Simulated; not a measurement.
# Sn2Nb6, r2SCAN: a self-consistent calculation at fixed positions

Program: an electronic-structure code (development build), plane waves with its own PAW datasets. The cell is a crystal's, with a point defect. It was generated, and needn't be a real material.

## Input

Lengths are in Å, energies in eV and positions fractional. Keys for the starting density, mixing and convergence are left out.

```yaml
crystal:
  lattice:
    - [5.221791, 0.060589, 0.136248]
    - [0.060589, 5.196733, 0.040861]
    - [0.136248, 0.040861, 5.353632]
  atoms:
    - { symbol: Sn, position: [0.989427, 0.047045, 0.97169] }
    - { symbol: Nb, position: [0.522801, 0.484709, 0.452956] }
    - { symbol: Nb, position: [0.26038, 0.964301, 0.535538] }
    - { symbol: Nb, position: [0.511029, 0.772933, 0.93654] }
    - { symbol: Sn, position: [0.819367, 0.968591, 0.430594] }
    - { symbol: Nb, position: [0.50526, 0.262143, 0.044493] }
    - { symbol: Nb, position: [0.033746, 0.490012, 0.737747] }
    - { symbol: Nb, position: [0.964791, 0.579101, 0.284135] }
kpoints:
  mp_grid: { grid: [4, 4, 4], shift: [0.0, 0.0, 0.5] }
magnetization:
  spin_polarized: false
scf:
  occupations: { method: fermi_dirac }
  lower_state_search: "off"
hamiltonian:
  pseudopotentials: { kind: paw }
  xc: r2scan
basis:
  ecutwfc: 500
```

## Result

- Free energy: -39453.3631 eV per cell, -4931.6704 eV per atom (its zero depends on the PAW datasets)
- Energy extrapolated to zero smearing: -39453.2557 eV per cell
- Valence electrons: 106
- k-points at the start of the run: 32
- Spin: not polarised

Electrons near each atom are the smooth valence density's integral over a sphere (radii in Å: Sn 1.40, Nb 1.40). The spheres may overlap, only waves up to 11 Å⁻¹ are summed, and the values aren't ionic charges.

| Atom | Electrons |
|---|---|
| Sn 1 | 12.77 |
| Nb 2 | 11.67 |
| Nb 3 | 11.67 |
| Nb 4 | 11.46 |
| Sn 5 | 13.02 |
| Nb 6 | 11.60 |
| Nb 7 | 11.52 |
| Nb 8 | 11.94 |

Long-wave Fourier components of the smooth valence density, as its integral over the cell times exp(-iG·r), in electrons:

| h k l | d, Å | Re | Im |
|---|---|---|---|
| 0 0 1 | 5.348 | -2.70 | -2.19 |
| 1 0 0 | 5.216 | 4.87 | 3.37 |
| 0 1 0 | 5.195 | 3.14 | 4.43 |
| 1 0 1 | 3.833 | 5.37 | 1.92 |
| 0 1 1 | 3.754 | 2.84 | -5.37 |
| 1 1 0 | 3.723 | 4.18 | 2.15 |
| 0 1 -1 | 3.700 | 3.63 | -8.23 |
| 1 0 -1 | 3.642 | -13.0 | -1.17 |
| 1 -1 0 | 3.640 | 5.73 | -2.17 |
| 1 1 1 | 3.125 | 10.6 | -4.54 |
| 1 -1 1 | 3.045 | -7.64 | 0.48 |
| 1 1 -1 | 2.990 | -10.5 | -0.15 |
| 1 -1 -1 | 2.974 | 7.64 | 10.1 |
| 0 0 2 | 2.674 | 19.8 | 11.7 |

This state isn't known to be the ground state.
